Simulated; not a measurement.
# Se2ZrCs, r2SCAN: a self-consistent calculation at fixed positions

Program: an electronic-structure code (development build), plane waves with its own PAW datasets. The cell is a known structure type with other elements put in, then strained and with its atoms displaced. It was generated, and needn't be a real material.

## Input

Lengths are in Å, energies in eV and positions fractional. Keys for the starting density, mixing and convergence are left out.

```yaml
crystal:
  lattice:
    - [4.201343, -0.058287, -0.052589]
    - [-2.151149, 3.731163, 0.043896]
    - [-2.212769, 1.29997, 7.626534]
  atoms:
    - { symbol: Se, position: [0.287101, 0.761167, 0.700304] }
    - { symbol: Se, position: [0.725019, 0.212848, 0.28516] }
    - { symbol: Zr, position: [0.434715, 0.412259, 0.488318] }
    - { symbol: Cs, position: [0.048159, 0.998349, 0.014621] }
kpoints:
  mp_grid: { grid: [5, 5, 3], shift: [0.5, 0.0, 0.0] }
magnetization:
  spin_polarized: false
scf:
  occupations: { method: gaussian, width: 0.0115 }
  lower_state_search: "off"
hamiltonian:
  pseudopotentials: { kind: paw }
  xc: r2scan
basis:
  ecutwfc: 500
```

## Result

- Free energy: -20842.1491 eV per cell, -5210.5373 eV per atom (its zero depends on the PAW datasets)
- Energy extrapolated to zero smearing: -20842.1489 eV per cell
- Valence electrons: 53
- k-points at the start of the run: 38
- Spin: not polarised

Electrons near each atom are the smooth valence density's integral over a sphere (radii in Å: Se 1.40, Zr 1.40, Cs 1.40). The spheres may overlap, only waves up to 11 Å⁻¹ are summed, and the values aren't ionic charges.

| Atom | Electrons |
|---|---|
| Se 1 | 15.08 |
| Se 2 | 15.16 |
| Zr 3 | 9.72 |
| Cs 4 | 6.76 |

Long-wave Fourier components of the smooth valence density, as its integral over the cell times exp(-iG·r), in electrons:

| h k l | d, Å | Re | Im |
|---|---|---|---|
| 0 0 1 | 7.592 | -10.9 | -1.79 |
| 0 0 2 | 3.796 | -9.95 | -1.69 |
| 1 -1 -1 | 3.664 | 4.56 | -0.63 |
| 0 1 0 | 3.648 | 1.87 | -3.39 |
| 1 0 0 | 3.556 | -7.15 | -3.78 |
| 0 1 1 | 3.529 | -14.3 | 0.71 |
| 1 -1 0 | 3.489 | -13.3 | 0.69 |
| 1 0 -1 | 3.458 | -11.1 | 3.24 |
| 1 -1 -2 | 3.138 | 27.6 | -6.13 |
| 0 1 -1 | 3.090 | 28.9 | 3.84 |
| 1 0 1 | 3.026 | 29.9 | 1.77 |
| 0 1 2 | 2.885 | 6.28 | -2.72 |
| 1 0 -2 | 2.853 | 11.3 | -3.63 |
| 1 -1 1 | 2.834 | 1.65 | -0.99 |

This state isn't known to be the ground state.
